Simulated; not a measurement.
# Dy2Fe2Si4, r2SCAN: a self-consistent calculation at fixed positions

Program: an electronic-structure code (development build), plane waves with its own PAW datasets. The cell is a known structure type with other elements put in, then strained and with its atoms displaced. It was generated, and needn't be a real material.

## Input

Lengths are in Å, energies in eV and positions fractional. Keys for the starting density, mixing and convergence are left out.

```yaml
crystal:
  lattice:
    - [3.963668, -0.003395, -0.024253]
    - [1.988884, -8.286696, -0.035294]
    - [0.023738, -0.01092, -3.873936]
  atoms:
    - { symbol: Dy, position: [0.110364, 0.805983, 0.785504] }
    - { symbol: Dy, position: [0.856167, 0.226657, 0.286307] }
    - { symbol: Fe, position: [0.782593, 0.488778, 0.73462] }
    - { symbol: Fe, position: [0.263103, 0.510888, 0.309358] }
    - { symbol: Si, position: [0.537412, 0.073321, 0.761476] }
    - { symbol: Si, position: [0.607655, 0.90896, 0.185652] }
    - { symbol: Si, position: [0.269036, 0.356411, 0.7604] }
    - { symbol: Si, position: [0.642181, 0.634816, 0.220006] }
kpoints:
  mp_grid: { grid: [5, 2, 5], shift: [0.5, 0.5, 0.0] }
magnetization:
  spin_polarized: false
scf:
  occupations: { method: fermi_dirac }
  lower_state_search: standard
hamiltonian:
  pseudopotentials: { kind: paw }
  xc: r2scan
basis:
  ecutwfc: 500
```

## Result

- Free energy: -32756.4169 eV per cell, -4094.5521 eV per atom (its zero depends on the PAW datasets)
- Energy extrapolated to zero smearing: -32756.1057 eV per cell
- Valence electrons: 88
- k-points at the start of the run: 25
- Spin: not polarised

Electrons near each atom are the smooth valence density's integral over a sphere (radii in Å: Dy 1.40, Fe 1.40, Si 1.40). The spheres may overlap, only waves up to 11 Å⁻¹ are summed, and the values aren't ionic charges.

| Atom | Electrons |
|---|---|
| Dy 1 | 18.03 |
| Dy 2 | 17.98 |
| Fe 3 | 16.38 |
| Fe 4 | 16.32 |
| Si 5 | 3.78 |
| Si 6 | 3.87 |
| Si 7 | 4.26 |
| Si 8 | 4.16 |

Long-wave Fourier components of the smooth valence density, as its integral over the cell times exp(-iG·r), in electrons:

| h k l | d, Å | Re | Im |
|---|---|---|---|
| 0 1 0 | 8.285 | -19.8 | -0.75 |
| 0 2 0 | 4.142 | 1.60 | 5.78 |
| 0 0 1 | 3.874 | -4.64 | 1.05 |
| 1 1 0 | 3.856 | 20.9 | 0.96 |
| 1 0 0 | 3.853 | 17.4 | 3.20 |
| 0 1 1 | 3.517 | -13.8 | 8.52 |
| 0 1 -1 | 3.502 | 27.4 | 4.17 |
| 1 2 0 | 3.223 | -8.24 | 2.52 |
| 1 -1 0 | 3.218 | -15.9 | -0.73 |
| 0 2 1 | 2.837 | -18.6 | 6.26 |
| 0 2 -1 | 2.821 | 9.90 | 0.02 |
| 0 3 0 | 2.762 | -35.1 | 4.92 |
| 1 1 1 | 2.751 | 6.49 | -3.72 |
| 1 0 1 | 2.746 | -2.65 | 4.57 |

This state isn't known to be the ground state.
